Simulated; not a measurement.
# Mg2W2O8, PBE: a self-consistent calculation at fixed positions

Program: an electronic-structure code (development build), plane waves with its own PAW datasets. The cell is strained, with displaced atoms. It was generated, and needn't be a real material.

## Input

Lengths are in Å, energies in eV and positions fractional. Keys for the starting density, mixing and convergence are left out.

```yaml
crystal:
  lattice:
    - [4.747194, 0.026217, 0.010039]
    - [0.031727, 5.751648, 0.013449]
    - [-0.061841, 0.011301, 5.017446]
  atoms:
    - { symbol: Mg, position: [0.501811, 0.646505, 0.286066] }
    - { symbol: Mg, position: [0.492721, 0.334156, 0.755361] }
    - { symbol: W, position: [0.050507, 0.181739, 0.259405] }
    - { symbol: W, position: [0.012403, 0.823528, 0.7398] }
    - { symbol: O, position: [0.195501, 0.102967, 0.931195] }
    - { symbol: O, position: [0.799102, 0.117357, 0.549087] }
    - { symbol: O, position: [0.784758, 0.893293, 0.141211] }
    - { symbol: O, position: [0.21913, 0.914929, 0.412553] }
    - { symbol: O, position: [0.311897, 0.37049, 0.399909] }
    - { symbol: O, position: [0.74217, 0.377178, 0.122065] }
    - { symbol: O, position: [0.727702, 0.603929, 0.642527] }
    - { symbol: O, position: [0.241258, 0.615764, 0.922166] }
kpoints:
  mp_grid: { grid: [4, 3, 4], shift: [0.0, 0.5, 0.0] }
magnetization:
  spin_polarized: false
scf:
  occupations: { method: fermi_dirac, width: 0.0162 }
  lower_state_search: "off"
hamiltonian:
  pseudopotentials: { kind: paw }
  xc: pbe
basis:
  ecutwfc: 420
```

## Result

- Free energy: -29162.9076 eV per cell, -2430.2423 eV per atom (its zero depends on the PAW datasets)
- Energy extrapolated to zero smearing: -29162.9076 eV per cell
- Valence electrons: 96
- k-points at the start of the run: 26
- Spin: not polarised

Electrons near each atom are the smooth valence density's integral over a sphere (radii in Å: Mg 1.40, W 1.40, O 0.95). The spheres may overlap, only waves up to 11 Å⁻¹ are summed, and the values aren't ionic charges.

| Atom | Electrons |
|---|---|
| Mg 1 | 9.63 |
| Mg 2 | 9.50 |
| W 3 | 13.63 |
| W 4 | 12.78 |
| O 5 | 5.83 |
| O 6 | 5.75 |
| O 7 | 5.61 |
| O 8 | 5.84 |
| O 9 | 5.87 |
| O 10 | 5.69 |
| O 11 | 5.71 |
| O 12 | 5.72 |

Long-wave Fourier components of the smooth valence density, as its integral over the cell times exp(-iG·r), in electrons:

| h k l | d, Å | Re | Im |
|---|---|---|---|
| 0 1 0 | 5.751 | 1.23 | -2.43 |
| 0 0 1 | 5.018 | -3.35 | -3.24 |
| 1 0 0 | 4.747 | 6.09 | -3.57 |
| 0 1 1 | 3.790 | -6.87 | -1.79 |
| 0 1 -1 | 3.772 | 4.34 | 2.13 |
| 1 1 0 | 3.681 | 19.7 | -1.33 |
| 1 -1 0 | 3.641 | 23.4 | -3.66 |
| 1 0 -1 | 3.466 | 2.89 | -2.32 |
| 1 0 1 | 3.431 | 1.94 | -0.51 |
| 1 1 -1 | 2.975 | 18.4 | -0.12 |
| 1 -1 -1 | 2.962 | -25.2 | 1.79 |
| 1 1 1 | 2.961 | -22.5 | 1.87 |
| 1 -1 1 | 2.932 | 19.0 | -3.89 |
| 0 2 0 | 2.876 | -7.56 | -0.61 |

This state isn't known to be the ground state.
